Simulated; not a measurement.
# Te2Pr2, PBE +U: a self-consistent calculation at fixed positions

Program: an electronic-structure code (development build), plane waves with its own PAW datasets. The cell matches entry 1541614 of the Crystallography Open Database, at 1.013 times its volume per atom.

## Input

Lengths are in Å, energies in eV and positions fractional. Keys for the starting density, mixing and convergence are left out.

```yaml
crystal:
  lattice:
    - [3.17447904, 3.17447904, 6.34895809]
    - [6.34895809, 3.17447904, 3.17447904]
    - [3.17447904, 6.34895809, 3.17447904]
  atoms:
    - { symbol: Te, position: [0.25, 0.25, 0.25] }
    - { symbol: Te, position: [0.75, 0.75, 0.75] }
    - { symbol: Pr, position: [0.0, 0.0, 0.0], spin: 2.0 }
    - { symbol: Pr, position: [0.5, 0.5, 0.5], spin: -2.0 }
kpoints:
  mp_grid: { grid: [5, 5, 5], shift: [0.0, 0.0, 0.0] }
magnetization:
  spin_polarized: true
scf:
  occupations: { method: fermi_dirac }
hamiltonian:
  pseudopotentials: { kind: paw }
  xc: pbe
  hubbard:
    projectors: all-electron-ortho-atomic
    sites: [{ species: Pr, l: f, u_eff: 6.29 }]
basis:
  ecutwfc: 420
```

## Result

- Free energy: -27833.5005 eV per cell, -6958.3751 eV per atom (its zero depends on the PAW datasets)
- Energy extrapolated to zero smearing: -27833.4621 eV per cell
- Valence electrons: 58
- k-points at the start of the run: 63 (the crystal's symmetry wasn't imposed)
- Spin: collinear
- Total spin moment of the cell: about 0.0 μB

Electrons near each atom are the smooth valence density's integral over a sphere (radii in Å: Te 1.40, Pr 1.40). The spheres may overlap, only waves up to 11 Å⁻¹ are summed, and the values aren't ionic charges. The spin moments are the program's own, from other spheres that don't overlap.

| Atom | Electrons | Spin moment, μB |
|---|---|---|
| Te 1 | 14.27 | 0.00 |
| Te 2 | 14.27 | 0.00 |
| Pr 3 | 10.37 | 2.07 |
| Pr 4 | 10.37 | -2.07 |

Long-wave Fourier components of the smooth valence density, as its integral over the cell times exp(-iG·r), in electrons:

| h k l | d, Å | Re | Im |
|---|---|---|---|
| 0 1 1 | 3.666 | -7.84 | 0.00 |
| 1 0 1 | 3.666 | -7.83 | 0.00 |
| 1 1 0 | 3.666 | -7.84 | 0.00 |
| 2 2 2 | 3.666 | -7.83 | 0.00 |
| 2 1 1 | 3.175 | 31.7 | 0.00 |
| 1 1 2 | 3.175 | 31.7 | 0.00 |
| 1 2 1 | 3.175 | 31.7 | 0.00 |
| 1 0 -1 | 2.245 | 20.4 | 0.00 |
| 1 -1 0 | 2.245 | 20.4 | 0.00 |
| 0 1 -1 | 2.245 | 20.4 | 0.00 |
| 3 2 3 | 2.245 | 20.5 | 0.00 |
| 3 3 2 | 2.245 | 20.4 | 0.00 |
| 2 3 3 | 2.245 | 20.4 | 0.00 |
| 2 0 0 | 1.914 | -6.95 | 0.00 |

This state isn't known to be the ground state. An open f shell has many self-consistent states, and a run often ends in a higher one.
